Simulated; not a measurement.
# YKSe2, r2SCAN: a self-consistent calculation at fixed positions

Program: an electronic-structure code (development build), plane waves with its own PAW datasets. The cell is a known structure type with other elements put in, then strained and with its atoms displaced. It was generated, and needn't be a real material.

## Input

Lengths are in Å, energies in eV and positions fractional. Keys for the starting density, mixing and convergence are left out.

```yaml
crystal:
  lattice:
    - [4.064255, 0.031456, 0.022268]
    - [-2.004886, 3.574233, -0.016642]
    - [-1.981153, 1.168959, 7.655275]
  atoms:
    - { symbol: "Y", position: [0.508395, 0.531176, 0.498951] }
    - { symbol: K, position: [0.013019, 0.006135, 0.992946] }
    - { symbol: Se, position: [0.229511, 0.75532, 0.693855] }
    - { symbol: Se, position: [0.783201, 0.225691, 0.314118] }
kpoints:
  mp_grid: { grid: [5, 5, 3], shift: [0.5, 0.0, 0.5] }
magnetization:
  spin_polarized: false
scf:
  occupations: { method: fermi_dirac, width: 0.0203 }
  lower_state_search: "off"
hamiltonian:
  pseudopotentials: { kind: paw }
  xc: r2scan
basis:
  ecutwfc: 500
```

## Result

- Free energy: -16366.3767 eV per cell, -4091.5942 eV per atom (its zero depends on the PAW datasets)
- Energy extrapolated to zero smearing: -16366.3767 eV per cell
- Valence electrons: 52
- k-points at the start of the run: 38
- Spin: not polarised

Electrons near each atom are the smooth valence density's integral over a sphere (radii in Å: Y 1.40, K 1.40, Se 1.40). The spheres may overlap, only waves up to 11 Å⁻¹ are summed, and the values aren't ionic charges.

| Atom | Electrons |
|---|---|
| Y 1 | 8.89 |
| K 2 | 7.83 |
| Se 3 | 15.24 |
| Se 4 | 15.24 |

Long-wave Fourier components of the smooth valence density, as its integral over the cell times exp(-iG·r), in electrons:

| h k l | d, Å | Re | Im |
|---|---|---|---|
| 0 0 1 | 7.668 | -12.7 | 0.58 |
| 0 0 2 | 3.834 | -5.75 | 1.54 |
| 0 1 0 | 3.548 | 1.98 | 1.13 |
| 1 0 0 | 3.522 | 3.68 | -0.31 |
| 1 -1 -1 | 3.467 | 2.47 | -1.54 |
| 0 1 1 | 3.424 | -11.3 | -1.91 |
| 1 0 -1 | 3.393 | -11.7 | -0.71 |
| 1 -1 0 | 3.371 | -11.3 | 2.89 |
| 0 1 -1 | 3.050 | 30.0 | 0.20 |
| 1 0 1 | 3.038 | 29.3 | -1.67 |
| 1 -1 -2 | 2.983 | 29.3 | -0.94 |
| 0 1 2 | 2.826 | 12.9 | 1.27 |
| 1 -1 1 | 2.807 | 12.3 | -2.30 |
| 1 0 -2 | 2.805 | 11.4 | -0.36 |

This state isn't known to be the ground state.
